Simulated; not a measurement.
# K4Sn4As4, PBE: a self-consistent calculation at fixed positions

Program: an electronic-structure code (development build), plane waves with its own PAW datasets. The cell is a slab in vacuum. It was generated, and needn't be a real material.

## Input

Lengths are in Å, energies in eV and positions fractional. Keys for the starting density, mixing and convergence are left out.

```yaml
crystal:
  lattice:
    - [4.011812, 0.0, 0.0]
    - [-2.001242, 3.501134, 0.0]
    - [0.0, 0.0, 38.32441084]
  atoms:
    - { symbol: K, position: [0.317663, 0.643477, 0.37114526] }
    - { symbol: K, position: [0.266725, 0.5904, 0.69712929] }
    - { symbol: K, position: [0.684265, 0.321322, 0.20876634] }
    - { symbol: K, position: [0.653622, 0.291198, 0.53379461] }
    - { symbol: Sn, position: [0.985053, 0.970905, 0.46441649] }
    - { symbol: Sn, position: [0.971194, 0.938805, 0.79123366] }
    - { symbol: Sn, position: [0.985926, 0.98857, 0.30013781] }
    - { symbol: Sn, position: [0.945308, 0.931742, 0.62733208] }
    - { symbol: As, position: [0.333193, 0.650584, 0.26756729] }
    - { symbol: As, position: [0.291037, 0.61595, 0.59429376] }
    - { symbol: As, position: [0.642423, 0.307282, 0.42984795] }
    - { symbol: As, position: [0.610783, 0.246506, 0.75461839] }
kpoints:
  mp_grid: { grid: [5, 5, 1], shift: [0.5, 0.5, 0.0] }
magnetization:
  spin_polarized: false
scf:
  occupations: { method: fermi_dirac }
hamiltonian:
  pseudopotentials: { kind: paw }
  xc: pbe
basis:
  ecutwfc: 420
```

## Result

- Free energy: -49675.8503 eV per cell, -4139.6542 eV per atom (its zero depends on the PAW datasets)
- Energy extrapolated to zero smearing: -49675.7888 eV per cell
- Valence electrons: 152
- k-points at the start of the run: 13
- Spin: not polarised

Electrons near each atom are the smooth valence density's integral over a sphere (radii in Å: K 1.40, Sn 1.40, As 1.40). The spheres may overlap, only waves up to 11 Å⁻¹ are summed, and the values aren't ionic charges.

| Atom | Electrons |
|---|---|
| K 1 | 7.87 |
| K 2 | 7.88 |
| K 3 | 7.86 |
| K 4 | 7.86 |
| Sn 5 | 12.28 |
| Sn 6 | 12.19 |
| Sn 7 | 12.32 |
| Sn 8 | 12.31 |
| As 9 | 14.16 |
| As 10 | 14.15 |
| As 11 | 14.12 |
| As 12 | 14.07 |

Long-wave Fourier components of the smooth valence density, as the integral over the cell of the density times exp(-iG·r), in electrons:

| h k l | d, Å | Re | Im |
|---|---|---|---|
| 0 0 1 | 38.324 | -66.7 | 4.43 |
| 0 0 2 | 19.162 | -32.3 | 4.36 |
| 0 0 3 | 12.775 | 4.56 | -0.65 |
| 0 0 4 | 9.581 | 23.5 | -8.37 |
| 0 0 5 | 7.665 | 19.7 | -14.0 |
| 0 0 6 | 6.387 | -34.9 | 40.8 |
| 0 0 7 | 5.475 | 7.53 | -23.6 |
| 0 0 8 | 4.791 | -0.07 | -7.52 |
| 0 0 9 | 4.258 | -0.86 | 4.42 |
| 0 0 10 | 3.832 | 8.00 | 8.18 |
| 0 1 0 | 3.501 | 4.50 | 1.49 |
| 0 1 1 | 3.487 | 3.48 | 5.68 |
| 0 1 -1 | 3.487 | -2.38 | -9.01 |
| 0 0 11 | 3.484 | 7.82 | 7.14 |

This state isn't known to be the ground state.
